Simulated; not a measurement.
# Te2Zn2Ce2Al4, r2SCAN: a self-consistent calculation at fixed positions

Program: an electronic-structure code (development build), plane waves with its own PAW datasets. The cell is a stack of two films. It was generated, and needn't be a real material.

## Input

Lengths are in Å, energies in eV and positions fractional. Keys for the starting density, mixing and convergence are left out.

```yaml
crystal:
  lattice:
    - [4.443381, -0.066838, 0.086595]
    - [2.163807, 3.740537, 0.061333]
    - [0.288858, 0.069468, 14.530139]
  atoms:
    - { symbol: Te, position: [0.691683, 0.076925, 0.090825] }
    - { symbol: Te, position: [0.030922, 0.430097, 0.330112] }
    - { symbol: Zn, position: [0.023311, 0.422103, 0.147814] }
    - { symbol: Zn, position: [0.366756, 0.753116, 0.391036] }
    - { symbol: Ce, position: [0.374137, 0.307524, 0.618721] }
    - { symbol: Ce, position: [0.050292, 0.964374, 0.865116] }
    - { symbol: Al, position: [0.047497, 0.96964, 0.679936] }
    - { symbol: Al, position: [0.707853, 0.644552, 0.930574] }
    - { symbol: Al, position: [0.706086, 0.640838, 0.556793] }
    - { symbol: Al, position: [0.385867, 0.322575, 0.802841] }
kpoints:
  mp_grid: { grid: [5, 5, 2], shift: [0.0, 0.0, 0.5] }
magnetization:
  spin_polarized: false
scf:
  occupations: { method: fermi_dirac }
  lower_state_search: standard
hamiltonian:
  pseudopotentials: { kind: paw }
  xc: r2scan
basis:
  ecutwfc: 500
```

## Result

- Free energy: -35978.6571 eV per cell, -3597.8657 eV per atom (its zero depends on the PAW datasets)
- Energy extrapolated to zero smearing: -35978.5234 eV per cell
- Valence electrons: 92
- k-points at the start of the run: 25
- Spin: not polarised

Electrons near each atom are the smooth valence density's integral over a sphere (radii in Å: Te 1.40, Zn 1.40, Ce 1.40, Al 1.40). The spheres may overlap, only waves up to 11 Å⁻¹ are summed, and the values aren't ionic charges.

| Atom | Electrons |
|---|---|
| Te 1 | 14.17 |
| Te 2 | 14.18 |
| Zn 3 | 11.23 |
| Zn 4 | 11.13 |
| Ce 5 | 9.79 |
| Ce 6 | 9.77 |
| Al 7 | 2.38 |
| Al 8 | 2.17 |
| Al 9 | 2.22 |
| Al 10 | 2.38 |

Long-wave Fourier components of the smooth valence density, as its integral over the cell times exp(-iG·r), in electrons:

| h k l | d, Å | Re | Im |
|---|---|---|---|
| 0 0 1 | 14.521 | 2.31 | -15.1 |
| 0 0 2 | 7.261 | -3.27 | -0.82 |
| 0 0 3 | 4.840 | 4.23 | -11.8 |
| 1 0 0 | 3.878 | 11.3 | -5.66 |
| 1 1 0 | 3.776 | -8.27 | 3.17 |
| 1 0 1 | 3.775 | 11.3 | 6.75 |
| 0 1 0 | 3.772 | -5.13 | -8.54 |
| 1 0 -1 | 3.720 | 5.36 | 25.5 |
| 1 1 1 | 3.689 | -5.48 | 24.0 |
| 0 1 1 | 3.661 | 11.3 | 5.54 |
| 0 1 -1 | 3.642 | 14.3 | -20.0 |
| 0 0 4 | 3.630 | -40.1 | -11.9 |
| 1 1 -1 | 3.620 | 7.28 | -4.64 |
| 1 0 2 | 3.463 | 1.61 | 11.7 |

This state isn't known to be the ground state.
